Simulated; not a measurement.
# Au8Zn4K2, PBE: a self-consistent calculation at fixed positions

Program: an electronic-structure code (development build), plane waves with its own PAW datasets. The cell is a slab in vacuum. It was generated, and needn't be a real material.

## Input

Lengths are in Å, energies in eV and positions fractional. Keys for the starting density, mixing and convergence are left out.

```yaml
crystal:
  lattice:
    - [7.099012, 0.0, 0.0]
    - [-2.22974, 6.760555, 0.0]
    - [0.0, 0.0, 15.849879]
  atoms:
    - { symbol: Au, position: [0.419729, 0.87343, 0.29221] }
    - { symbol: Au, position: [0.495656, 0.811721, 0.005852] }
    - { symbol: Au, position: [0.964026, 0.731687, 0.187082] }
    - { symbol: Au, position: [0.359854, 0.353887, 0.112391] }
    - { symbol: Au, position: [0.209527, 0.500629, 0.234972] }
    - { symbol: Au, position: [0.820099, 0.892362, 0.303083] }
    - { symbol: Au, position: [0.345046, 0.962031, 0.122584] }
    - { symbol: Au, position: [0.735702, 0.566708, 0.056873] }
    - { symbol: Zn, position: [0.568952, 0.724237, 0.168069] }
    - { symbol: Zn, position: [0.176448, 0.107733, 0.241543] }
    - { symbol: Zn, position: [0.12438, 0.586761, 0.062901] }
    - { symbol: Zn, position: [0.052522, 0.658935, 0.348075] }
    - { symbol: K, position: [0.749769, 0.281977, 0.207972] }
    - { symbol: K, position: [0.965113, 0.031102, 0.028796] }
kpoints:
  mp_grid: { grid: [3, 3, 1], shift: [0.0, 0.0, 0.0] }
magnetization:
  spin_polarized: false
scf:
  occupations: { method: fermi_dirac }
  lower_state_search: "off"
hamiltonian:
  pseudopotentials: { kind: paw }
  xc: pbe
basis:
  ecutwfc: 420
```

## Result

- Free energy: -121544.6277 eV per cell, -8681.7591 eV per atom (its zero depends on the PAW datasets)
- Energy extrapolated to zero smearing: -121544.5503 eV per cell
- Valence electrons: 218
- k-points at the start of the run: 5
- Spin: not polarised

Electrons near each atom are the smooth valence density's integral over a sphere (radii in Å: Au 1.40, Zn 1.40, K 1.40). The spheres may overlap, only waves up to 11 Å⁻¹ are summed, and the values aren't ionic charges.

| Atom | Electrons |
|---|---|
| Au 1 | 17.82 |
| Au 2 | 17.82 |
| Au 3 | 18.01 |
| Au 4 | 17.88 |
| Au 5 | 17.92 |
| Au 6 | 17.84 |
| Au 7 | 17.95 |
| Au 8 | 17.86 |
| Zn 9 | 11.29 |
| Zn 10 | 11.15 |
| Zn 11 | 11.11 |
| Zn 12 | 11.07 |
| K 13 | 7.90 |
| K 14 | 7.85 |

Long-wave Fourier components of the smooth valence density, as its integral over the cell times exp(-iG·r), in electrons:

| h k l | d, Å | Re | Im |
|---|---|---|---|
| 0 0 1 | 15.850 | 83.0 | -150 |
| 0 0 2 | 7.925 | -36.7 | -59.0 |
| 0 1 0 | 6.761 | 0.75 | 63.2 |
| 1 0 0 | 6.742 | -5.49 | -23.5 |
| 0 1 1 | 6.218 | 26.2 | 12.7 |
| 0 1 -1 | 6.218 | -51.5 | 19.4 |
| 1 0 1 | 6.204 | -43.6 | -13.4 |
| 1 0 -1 | 6.204 | 1.22 | -1.11 |
| 1 -1 0 | 5.760 | -1.27 | 2.24 |
| 1 -1 1 | 5.414 | 5.01 | -2.06 |
| 1 -1 -1 | 5.414 | 9.85 | -3.18 |
| 0 0 3 | 5.283 | 13.1 | -0.81 |
| 0 1 2 | 5.143 | -16.8 | 16.3 |
| 0 1 -2 | 5.143 | -8.06 | -25.0 |

This state isn't known to be the ground state.
